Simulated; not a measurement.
# Te2Nb, PBE: a self-consistent calculation at fixed positions

Program: an electronic-structure code (development build), plane waves with its own PAW datasets. The cell is a known structure type with other elements put in, then strained and with its atoms displaced. It was generated, and needn't be a real material.

## Input

Lengths are in Å, energies in eV and positions fractional. Keys for the starting density, mixing and convergence are left out.

```yaml
crystal:
  lattice:
    - [3.657013, 0.001666, -0.002333]
    - [-1.827063, 3.182202, 0.025909]
    - [-0.004173, 0.05111, 6.42682]
  atoms:
    - { symbol: Te, position: [0.351952, 0.707794, 0.244393] }
    - { symbol: Te, position: [0.698703, 0.339288, 0.736812] }
    - { symbol: Nb, position: [0.03897, 0.010589, 0.008842] }
kpoints:
  mp_grid: { grid: [6, 6, 3], shift: [0.5, 0.0, 0.0] }
magnetization:
  spin_polarized: false
scf:
  occupations: { method: fermi_dirac }
  lower_state_search: "off"
hamiltonian:
  pseudopotentials: { kind: paw }
  xc: pbe
basis:
  ecutwfc: 420
```

## Result

- Free energy: -18512.5776 eV per cell, -6170.8592 eV per atom (its zero depends on the PAW datasets)
- Energy extrapolated to zero smearing: -18512.5443 eV per cell
- Valence electrons: 45
- k-points at the start of the run: 54
- Spin: not polarised

Electrons near each atom are the smooth valence density's integral over a sphere (radii in Å: Te 1.40, Nb 1.40). The spheres may overlap, only waves up to 11 Å⁻¹ are summed, and the values aren't ionic charges.

| Atom | Electrons |
|---|---|
| Te 1 | 14.41 |
| Te 2 | 14.23 |
| Nb 3 | 11.64 |

Long-wave Fourier components of the smooth valence density, as its integral over the cell times exp(-iG·r), in electrons:

| h k l | d, Å | Re | Im |
|---|---|---|---|
| 0 0 1 | 6.426 | 10.4 | -0.65 |
| 0 0 2 | 3.213 | -12.5 | -3.15 |
| 0 1 0 | 3.183 | -0.59 | 0.70 |
| 1 0 0 | 3.172 | -1.98 | -0.33 |
| 1 -1 0 | 3.170 | -5.19 | -1.16 |
| 0 1 1 | 2.870 | 23.0 | -2.26 |
| 1 -1 -1 | 2.853 | -7.36 | 0.16 |
| 1 0 1 | 2.852 | -9.52 | -0.35 |
| 1 0 -1 | 2.837 | 21.9 | -4.68 |
| 0 1 -1 | 2.834 | -9.47 | 3.27 |
| 1 -1 1 | 2.833 | 20.3 | -0.81 |
| 0 1 2 | 2.279 | 9.61 | -1.00 |
| 1 -1 -2 | 2.267 | 13.8 | -1.54 |
| 1 0 2 | 2.265 | 11.4 | -1.89 |

This state isn't known to be the ground state.
